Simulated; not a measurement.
# Hf2Zn4, PBE: a self-consistent calculation at fixed positions

Program: an electronic-structure code (development build), plane waves with its own PAW datasets. The cell is strained, with displaced atoms. It was generated, and needn't be a real material.

## Input

Lengths are in Å, energies in eV and positions fractional. Keys for the starting density, mixing and convergence are left out.

```yaml
crystal:
  lattice:
    - [0.004347, 3.681188, 3.668432]
    - [3.668706, 0.0197, 3.65308]
    - [3.710786, 3.707916, -0.02238]
  atoms:
    - { symbol: Hf, position: [0.004108, 0.989463, 0.999336] }
    - { symbol: Hf, position: [0.252711, 0.254676, 0.259067] }
    - { symbol: Zn, position: [0.615962, 0.643845, 0.626629] }
    - { symbol: Zn, position: [0.142715, 0.611332, 0.623267] }
    - { symbol: Zn, position: [0.620432, 0.62925, 0.128223] }
    - { symbol: Zn, position: [0.630588, 0.121653, 0.62079] }
kpoints:
  mp_grid: { grid: [4, 4, 4], shift: [0.0, 0.5, 0.0] }
magnetization:
  spin_polarized: false
scf:
  occupations: { method: cold, width: 0.1719 }
  lower_state_search: "off"
hamiltonian:
  pseudopotentials: { kind: paw }
  xc: pbe
basis:
  ecutwfc: 420
```

## Result

- Free energy: -44719.9993 eV per cell, -7453.3332 eV per atom (its zero depends on the PAW datasets)
- Energy extrapolated to zero smearing: -44719.9907 eV per cell
- Valence electrons: 100
- k-points at the start of the run: 32
- Spin: not polarised

Electrons near each atom are the smooth valence density's integral over a sphere (radii in Å: Hf 1.40, Zn 1.40). The spheres may overlap, only waves up to 11 Å⁻¹ are summed, and the values aren't ionic charges.

| Atom | Electrons |
|---|---|
| Hf 1 | 23.91 |
| Hf 2 | 23.91 |
| Zn 3 | 11.53 |
| Zn 4 | 11.52 |
| Zn 5 | 11.52 |
| Zn 6 | 11.52 |

Long-wave Fourier components of the smooth valence density, as its integral over the cell times exp(-iG·r), in electrons:

| h k l | d, Å | Re | Im |
|---|---|---|---|
| 0 0 1 | 4.286 | 5.36 | -7.10 |
| 1 1 1 | 4.251 | 9.35 | 7.31 |
| 1 0 0 | 4.245 | 5.33 | -8.50 |
| 0 1 0 | 4.221 | 6.81 | -4.96 |
| 0 1 1 | 3.687 | -0.28 | 3.19 |
| 1 0 1 | 3.684 | 1.27 | 0.99 |
| 1 1 0 | 3.672 | -0.19 | 1.72 |
| 1 1 2 | 2.623 | 31.1 | -0.53 |
| 1 0 -1 | 2.615 | 31.3 | 0.77 |
| 0 1 -1 | 2.603 | 31.1 | 1.24 |
| 2 1 1 | 2.599 | 31.1 | -0.59 |
| 1 -1 0 | 2.590 | 31.0 | 2.49 |
| 1 2 1 | 2.589 | 30.9 | 1.08 |
| 0 1 2 | 2.237 | 26.2 | 23.4 |

This state isn't known to be the ground state.
